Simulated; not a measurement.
# F5C2Rb, a composed functional: a self-consistent calculation at fixed positions

Program: an electronic-structure code (development build), plane waves with its own PAW datasets. The cell is a known structure type with other elements put in, then strained and with its atoms displaced. It was generated, and needn't be a real material.

## Input

Lengths are in Å, energies in eV and positions fractional. Keys for the starting density, mixing and convergence are left out.

```yaml
crystal:
  lattice:
    - [3.902789, 2.254698, 0.034541]
    - [4.00667, -2.369324, -0.034582]
    - [0.106391, -0.125643, -6.085373]
  atoms:
    - { symbol: F, position: [0.306021, 0.316472, 0.205896] }
    - { symbol: F, position: [0.584598, 0.907394, 0.477673] }
    - { symbol: C, position: [0.720278, 0.59003, 0.602906] }
    - { symbol: F, position: [0.668162, 0.664198, 0.836441] }
    - { symbol: F, position: [0.018089, 0.362038, 0.538117] }
    - { symbol: C, position: [0.37066, 0.278583, 0.425753] }
    - { symbol: F, position: [0.480012, 0.489956, 0.540492] }
    - { symbol: Rb, position: [0.990276, 0.983941, 0.986182] }
kpoints:
  mp_grid: { grid: [5, 5, 3], shift: [0.5, 0.0, 0.5] }
magnetization:
  spin_polarized: false
scf:
  occupations: { method: fermi_dirac }
  lower_state_search: "off"
hamiltonian:
  pseudopotentials: { kind: paw }
  xc: { exchange: { rpbe: 0.31, rpw86: 0.69 }, correlation: pbesol }
basis:
  ecutwfc: 420
```

## Result

- Free energy: -7868.2015 eV per cell, -983.5252 eV per atom (its zero depends on the PAW datasets)
- Energy extrapolated to zero smearing: -7868.1549 eV per cell
- Valence electrons: 52
- k-points at the start of the run: 38
- Spin: not polarised

Electrons near each atom are the smooth valence density's integral over a sphere (radii in Å: F 0.96, C 1.06, Rb 1.40). The spheres may overlap, only waves up to 11 Å⁻¹ are summed, and the values aren't ionic charges.

| Atom | Electrons |
|---|---|
| F 1 | 6.86 |
| F 2 | 6.93 |
| C 3 | 5.35 |
| F 4 | 6.79 |
| F 5 | 7.02 |
| C 6 | 4.78 |
| F 7 | 6.98 |
| Rb 8 | 7.47 |

Long-wave Fourier components of the smooth valence density, as its integral over the cell times exp(-iG·r), in electrons:

| h k l | d, Å | Re | Im |
|---|---|---|---|
| 0 0 1 | 6.083 | -12.5 | 2.69 |
| 0 1 0 | 4.053 | -7.58 | -2.67 |
| 1 1 0 | 3.952 | -8.98 | -3.63 |
| 1 0 0 | 3.927 | -7.12 | 2.22 |
| 0 1 1 | 3.436 | -0.67 | 0.35 |
| 1 1 1 | 3.339 | 19.0 | 5.40 |
| 1 0 -1 | 3.332 | 20.1 | -1.33 |
| 0 1 -1 | 3.313 | 18.1 | 7.94 |
| 1 1 -1 | 3.289 | -2.54 | -1.07 |
| 1 0 1 | 3.267 | -1.48 | 0.54 |
| 0 0 2 | 3.041 | 13.8 | -1.26 |
| 0 1 2 | 2.480 | -4.29 | 5.70 |
| 1 0 -2 | 2.430 | 5.63 | 5.27 |
| 1 1 2 | 2.430 | 4.43 | -4.16 |

This state isn't known to be the ground state.
